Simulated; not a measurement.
# VCo, a composed functional: a self-consistent calculation at fixed positions

Program: an electronic-structure code (development build), plane waves with its own PAW datasets. The cell is a known structure type with other elements put in, then strained and with its atoms displaced. It was generated, and needn't be a real material.

## Input

Lengths are in Å, energies in eV and positions fractional. Keys for the starting density, mixing and convergence are left out.

```yaml
crystal:
  lattice:
    - [2.912815, -0.000882, -0.00022]
    - [-0.000882, 2.91333, -0.001265]
    - [-0.00022, -0.001265, 2.913965]
  atoms:
    - { symbol: V, position: [0.475005, 0.550678, 0.494306] }
    - { symbol: Co, position: [0.966248, 0.034392, 0.067806] }
kpoints:
  mp_grid: { grid: [4, 4, 4], shift: [0, 0, 0] }
magnetization:
  spin_polarized: false
scf:
  occupations: { method: fermi_dirac }
hamiltonian:
  pseudopotentials: { kind: paw }
  xc: { preset: r2scan0, exx: 0.199 }
basis:
  ecutwfc: 500
```

## Result

The hybrid ran on the mesh above. Its free energy and density were then corrected to a 6×6×6 mesh, by adding the change that an r2SCAN run showed between the two meshes.

- Free energy: -8043.1470 eV per cell, -4021.5735 eV per atom (its zero depends on the PAW datasets)
- Valence electrons: 30
- k-points at the start of the run: 36
- Spin: not polarised

Electrons near each atom are the smooth valence density's integral over a sphere (radii in Å: V 1.40, Co 1.39). The spheres may overlap, only waves up to 11 Å⁻¹ are summed, and the values aren't ionic charges.

| Atom | Electrons |
|---|---|
| V 1 | 12.39 |
| Co 2 | 17.16 |

Long-wave Fourier components of the smooth valence density, as its integral over the cell times exp(-iG·r), in electrons:

| h k l | d, Å | Re | Im |
|---|---|---|---|
| 0 0 1 | 2.914 | 3.27 | -5.51 |
| 0 1 0 | 2.913 | 4.52 | -0.13 |
| 1 0 0 | 2.913 | 4.22 | 1.37 |
| 0 1 -1 | 2.061 | 15.0 | 0.04 |
| 1 -1 0 | 2.061 | 14.1 | 6.72 |
| 1 0 -1 | 2.060 | 13.6 | 6.54 |
| 1 0 1 | 2.060 | 15.3 | -0.98 |
| 0 1 1 | 2.059 | 13.4 | -7.48 |
| 1 1 0 | 2.059 | 15.5 | -0.97 |
| 1 -1 1 | 1.683 | 4.12 | -2.18 |
| 1 1 -1 | 1.682 | 2.93 | 4.17 |
| 1 -1 -1 | 1.682 | 1.22 | 4.14 |
| 1 1 1 | 1.681 | 2.86 | -2.78 |
| 0 0 2 | 1.457 | 7.92 | -4.89 |

This state isn't known to be the ground state.
